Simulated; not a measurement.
# NiSe2, a composed functional: a self-consistent calculation at fixed positions

Program: an electronic-structure code (development build), plane waves with its own PAW datasets. The cell is a known structure type with other elements put in, at an estimated volume. It was generated, and needn't be a real material.

## Input

Lengths are in Å, energies in eV and positions fractional. Keys for the starting density, mixing and convergence are left out.

```yaml
crystal:
  lattice:
    - [1.772188, 3.069516, 0.0]
    - [-1.772188, 3.069516, 0.0]
    - [0.0, 0.0, 4.862615]
  atoms:
    - { symbol: Ni, position: [0.0, 0.0, 0.0] }
    - { symbol: Se, position: [0.33333, 0.33334, 0.25] }
    - { symbol: Se, position: [0.66667, 0.66666, 0.75] }
kpoints:
  mp_grid: { grid: [6, 6, 4], shift: [0.0, 0.0, 0.0] }
magnetization:
  spin_polarized: false
scf:
  occupations: { method: methfessel_paxton, width: 0.053 }
  lower_state_search: "off"
hamiltonian:
  pseudopotentials: { kind: paw }
  xc: { exchange: { pbe: 0.54, slater: 0.46 }, correlation: pbe }
basis:
  ecutwfc: 420
```

## Result

- Free energy: -16620.3612 eV per cell, -5540.1204 eV per atom (its zero depends on the PAW datasets)
- Energy extrapolated to zero smearing: -16620.3609 eV per cell
- Valence electrons: 50
- k-points at the start of the run: 24
- Spin: not polarised

Electrons near each atom are the smooth valence density's integral over a sphere (radii in Å: Ni 1.38, Se 1.40). The spheres may overlap, only waves up to 11 Å⁻¹ are summed, and the values aren't ionic charges.

| Atom | Electrons |
|---|---|
| Ni 1 | 18.07 |
| Se 2 | 15.03 |
| Se 3 | 15.03 |

Long-wave Fourier components of the smooth valence density, as the integral over the cell of the density times exp(-iG·r), in electrons:

| h k l | d, Å | Re | Im |
|---|---|---|---|
| 0 0 1 | 4.863 | 16.0 | 0.00 |
| 1 0 0 | 3.070 | 2.77 | 0.00 |
| 0 1 0 | 3.070 | 2.77 | 0.00 |
| 1 1 0 | 3.070 | 2.77 | 0.00 |
| 0 1 1 | 2.596 | -4.38 | 0.00 |
| 0 1 -1 | 2.596 | 29.4 | 0.00 |
| 1 0 1 | 2.596 | -4.38 | 0.00 |
| 1 0 -1 | 2.596 | 29.4 | 0.00 |
| 1 1 1 | 2.596 | 29.4 | 0.00 |
| 1 1 -1 | 2.596 | -4.38 | 0.00 |
| 0 0 2 | 2.431 | -6.53 | 0.00 |
| 0 1 2 | 1.906 | 17.4 | 0.00 |
| 0 1 -2 | 1.906 | 17.4 | 0.00 |
| 1 0 2 | 1.906 | 17.4 | 0.00 |

This state isn't known to be the ground state. Spin polarisation was switched off, and a magnetic state may lie much lower.
